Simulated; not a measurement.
# Rb2Cl6Pb, r2SCAN: a self-consistent calculation at fixed positions

Program: an electronic-structure code (development build), plane waves with its own PAW datasets. The cell matches entry 1541551 of the Crystallography Open Database, at 0.992 times its volume per atom.

## Input

Lengths are in Å, energies in eV and positions fractional. Keys for the starting density, mixing and convergence are left out.

```yaml
crystal:
  lattice:
    - [0.0, 5.09470472, 5.09470472]
    - [5.09470472, 0.0, 5.09470472]
    - [5.09470472, 5.09470472, 0.0]
  atoms:
    - { symbol: Rb, position: [0.25, 0.25, 0.25] }
    - { symbol: Rb, position: [0.75, 0.75, 0.75] }
    - { symbol: Cl, position: [0.76, 0.24, 0.24] }
    - { symbol: Cl, position: [0.24, 0.76, 0.24] }
    - { symbol: Cl, position: [0.24, 0.76, 0.76] }
    - { symbol: Cl, position: [0.76, 0.24, 0.76] }
    - { symbol: Cl, position: [0.24, 0.24, 0.76] }
    - { symbol: Cl, position: [0.76, 0.76, 0.24] }
    - { symbol: Pb, position: [0.0, 0.0, 0.0] }
kpoints:
  mp_grid: { grid: [3, 3, 3], shift: [0.0, 0.0, 0.0] }
magnetization:
  spin_polarized: false
scf:
  occupations: { method: methfessel_paxton, width: 0.0135 }
  lower_state_search: "off"
hamiltonian:
  pseudopotentials: { kind: paw }
  xc: r2scan
basis:
  ecutwfc: 500
```

## Result

- Free energy: -24991.7435 eV per cell, -2776.8604 eV per atom (its zero depends on the PAW datasets)
- Energy extrapolated to zero smearing: -24991.7435 eV per cell
- Valence electrons: 74
- k-points at the start of the run: 4
- Spin: not polarised

Electrons near each atom are the smooth valence density's integral over a sphere (radii in Å: Rb 1.40, Cl 1.28, Pb 1.40). The spheres may overlap, only waves up to 11 Å⁻¹ are summed, and the values aren't ionic charges.

| Atom | Electrons |
|---|---|
| Rb 1 | 7.44 |
| Rb 2 | 7.44 |
| Cl 3 | 6.25 |
| Cl 4 | 6.25 |
| Cl 5 | 6.25 |
| Cl 6 | 6.25 |
| Cl 7 | 6.25 |
| Cl 8 | 6.25 |
| Pb 9 | 12.15 |

Long-wave Fourier components of the smooth valence density, as its integral over the cell times exp(-iG·r), in electrons:

| h k l | d, Å | Re | Im |
|---|---|---|---|
| 0 0 1 | 5.883 | 13.6 | 0.00 |
| 0 1 0 | 5.883 | 13.6 | 0.00 |
| 1 0 0 | 5.883 | 13.6 | 0.00 |
| 1 1 1 | 5.883 | 13.6 | 0.00 |
| 0 1 1 | 5.095 | 8.86 | 0.00 |
| 1 0 1 | 5.095 | 8.86 | 0.00 |
| 1 1 0 | 5.095 | 8.86 | 0.00 |
| 0 1 -1 | 3.603 | 10.1 | 0.00 |
| 1 0 -1 | 3.603 | 10.1 | 0.00 |
| 1 1 2 | 3.603 | 10.1 | 0.00 |
| 1 2 1 | 3.603 | 10.1 | 0.00 |
| 1 -1 0 | 3.603 | 10.1 | 0.00 |
| 2 1 1 | 3.603 | 10.1 | 0.00 |
| 0 1 2 | 3.072 | 7.11 | 0.00 |

This state isn't known to be the ground state.
